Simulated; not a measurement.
# B2O6Li2Cd2, r2SCAN: a self-consistent calculation at fixed positions

Program: an electronic-structure code (development build), plane waves with its own PAW datasets. The cell is strained, with displaced atoms. It was generated, and needn't be a real material.

## Input

Lengths are in Å, energies in eV and positions fractional. Keys for the starting density, mixing and convergence are left out.

```yaml
crystal:
  lattice:
    - [2.006764, 3.776512, 2.668812]
    - [6.241214, -0.075873, 0.066829]
    - [-0.09271, 0.066258, -5.207919]
  atoms:
    - { symbol: B, position: [0.195723, 0.746871, 0.930936] }
    - { symbol: B, position: [0.802418, 0.264866, 0.067204] }
    - { symbol: O, position: [0.376542, 0.818314, 0.86081] }
    - { symbol: O, position: [0.620949, 0.18812, 0.155613] }
    - { symbol: O, position: [0.267551, 0.712364, 0.216766] }
    - { symbol: O, position: [0.729774, 0.302987, 0.774946] }
    - { symbol: Li, position: [0.444248, 0.323485, 0.359931] }
    - { symbol: Li, position: [0.561418, 0.677032, 0.607368] }
    - { symbol: Cd, position: [0.152095, 0.254372, 0.747371] }
    - { symbol: Cd, position: [0.845919, 0.768651, 0.263023] }
    - { symbol: O, position: [0.027824, 0.324776, 0.278429] }
    - { symbol: O, position: [0.963474, 0.685871, 0.717463] }
kpoints:
  mp_grid: { grid: [5, 3, 4], shift: [0.5, 0.0, 0.5] }
magnetization:
  spin_polarized: false
scf:
  occupations: { method: fermi_dirac }
  lower_state_search: "off"
hamiltonian:
  pseudopotentials: { kind: paw }
  xc: r2scan
total_charge: 2
basis:
  ecutwfc: 500
```

## Result

- Free energy: -20692.6091 eV per cell, -1724.3841 eV per atom (its zero depends on the PAW datasets)
- Energy extrapolated to zero smearing: -20692.4899 eV per cell
- Valence electrons: 86
- k-points at the start of the run: 30
- Spin: not polarised

Electrons near each atom are the smooth valence density's integral over a sphere (radii in Å: B 1.15, O 0.95, Li 1.40, Cd 1.40). The spheres may overlap, only waves up to 11 Å⁻¹ are summed, and the values aren't ionic charges.

| Atom | Electrons |
|---|---|
| B 1 | 5.85 |
| B 2 | 5.49 |
| O 3 | 5.80 |
| O 4 | 5.78 |
| O 5 | 5.84 |
| O 6 | 5.80 |
| Li 7 | 4.22 |
| Li 8 | 4.17 |
| Cd 9 | 18.69 |
| Cd 10 | 18.67 |
| O 11 | 5.86 |
| O 12 | 5.86 |

Long-wave Fourier components of the smooth valence density, as its integral over the cell times exp(-iG·r), in electrons:

| h k l | d, Å | Re | Im |
|---|---|---|---|
| 0 1 0 | 5.582 | -4.28 | 0.12 |
| 0 0 1 | 4.309 | 4.68 | -0.56 |
| 1 0 -1 | 4.306 | -23.6 | -2.36 |
| 1 1 0 | 4.138 | -13.8 | 1.14 |
| 1 1 -1 | 3.973 | -13.7 | 0.47 |
| 0 1 1 | 3.868 | 23.4 | -2.96 |
| 1 0 0 | 3.833 | 16.0 | 0.39 |
| 0 1 -1 | 3.086 | -14.2 | 1.22 |
| 1 -1 -1 | 3.033 | -4.72 | 0.67 |
| 1 2 0 | 2.976 | -14.0 | 2.61 |
| 0 2 0 | 2.791 | -47.9 | 5.11 |
| 1 2 -1 | 2.702 | 9.03 | -0.61 |
| 1 -1 0 | 2.655 | 4.53 | 0.75 |
| 0 2 1 | 2.635 | -1.27 | 0.64 |

This state isn't known to be the ground state.
